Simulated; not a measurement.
# O6Ba2MoMn, a composed functional: a self-consistent calculation at fixed positions

Program: an electronic-structure code (development build), plane waves with its own PAW datasets. The cell is a slab in vacuum. It was generated, and needn't be a real material.

## Input

Lengths are in Å, energies in eV and positions fractional. Keys for the starting density, mixing and convergence are left out.

```yaml
crystal:
  lattice:
    - [5.776471, 0.0, 0.0]
    - [2.90889, 5.034997, 0.0]
    - [0.0, 0.0, 13.86717]
  atoms:
    - { symbol: O, position: [0.93721, 0.475169, 0.218436] }
    - { symbol: O, position: [0.460667, 0.955786, 0.219549] }
    - { symbol: O, position: [0.295881, 0.764074, 0.04102] }
    - { symbol: O, position: [0.791744, 0.289983, 0.039334] }
    - { symbol: O, position: [0.315238, 0.300814, 0.041455] }
    - { symbol: O, position: [0.930601, 0.954096, 0.221552] }
    - { symbol: Ba, position: [0.454697, 0.466209, 0.217678] }
    - { symbol: Ba, position: [0.788603, 0.803531, 0.045361] }
    - { symbol: Mo, position: [0.791445, 0.754474, 0.297786] }
    - { symbol: Mn, position: [0.094664, 0.154603, 0.12686] }
kpoints:
  mp_grid: { grid: [4, 4, 1], shift: [0.0, 0.0, 0.0] }
magnetization:
  spin_polarized: false
scf:
  occupations: { method: cold, width: 0.0241 }
  lower_state_search: "off"
hamiltonian:
  pseudopotentials: { kind: paw }
  xc: { exchange: { rpw86: 0.66, b88: 0.34 }, correlation: vwn5 }
basis:
  ecutwfc: 420
```

## Result

- Free energy: -24574.5659 eV per cell, -2457.4566 eV per atom (its zero depends on the PAW datasets)
- Energy extrapolated to zero smearing: -24574.5653 eV per cell
- Valence electrons: 85
- k-points at the start of the run: 10
- Spin: not polarised

Electrons near each atom are the smooth valence density's integral over a sphere (radii in Å: O 0.95, Ba 1.40, Mo 1.40, Mn 1.40). The spheres may overlap, only waves up to 11 Å⁻¹ are summed, and the values aren't ionic charges.

| Atom | Electrons |
|---|---|
| O 1 | 5.77 |
| O 2 | 5.62 |
| O 3 | 5.41 |
| O 4 | 5.47 |
| O 5 | 5.42 |
| O 6 | 5.61 |
| Ba 7 | 7.37 |
| Ba 8 | 7.34 |
| Mo 9 | 13.07 |
| Mn 10 | 14.36 |

Long-wave Fourier components of the smooth valence density, as its integral over the cell times exp(-iG·r), in electrons:

| h k l | d, Å | Re | Im |
|---|---|---|---|
| 0 0 1 | 13.867 | 38.0 | -57.1 |
| 0 0 2 | 6.934 | -11.7 | -29.1 |
| 0 1 0 | 5.035 | 5.98 | 2.17 |
| 1 1 0 | 5.019 | -9.46 | -6.27 |
| 1 0 0 | 5.002 | 11.1 | 5.63 |
| 0 1 1 | 4.733 | 7.94 | -14.2 |
| 0 1 -1 | 4.733 | -0.19 | -5.06 |
| 1 1 1 | 4.720 | -0.60 | 2.29 |
| 1 1 -1 | 4.720 | 8.30 | -16.8 |
| 1 0 1 | 4.705 | 11.6 | -15.7 |
| 1 0 -1 | 4.705 | -1.25 | 1.70 |
| 0 0 3 | 4.622 | 2.62 | 0.89 |
| 0 1 2 | 4.074 | -15.5 | -14.5 |
| 0 1 -2 | 4.074 | 13.5 | -2.89 |

This state isn't known to be the ground state.
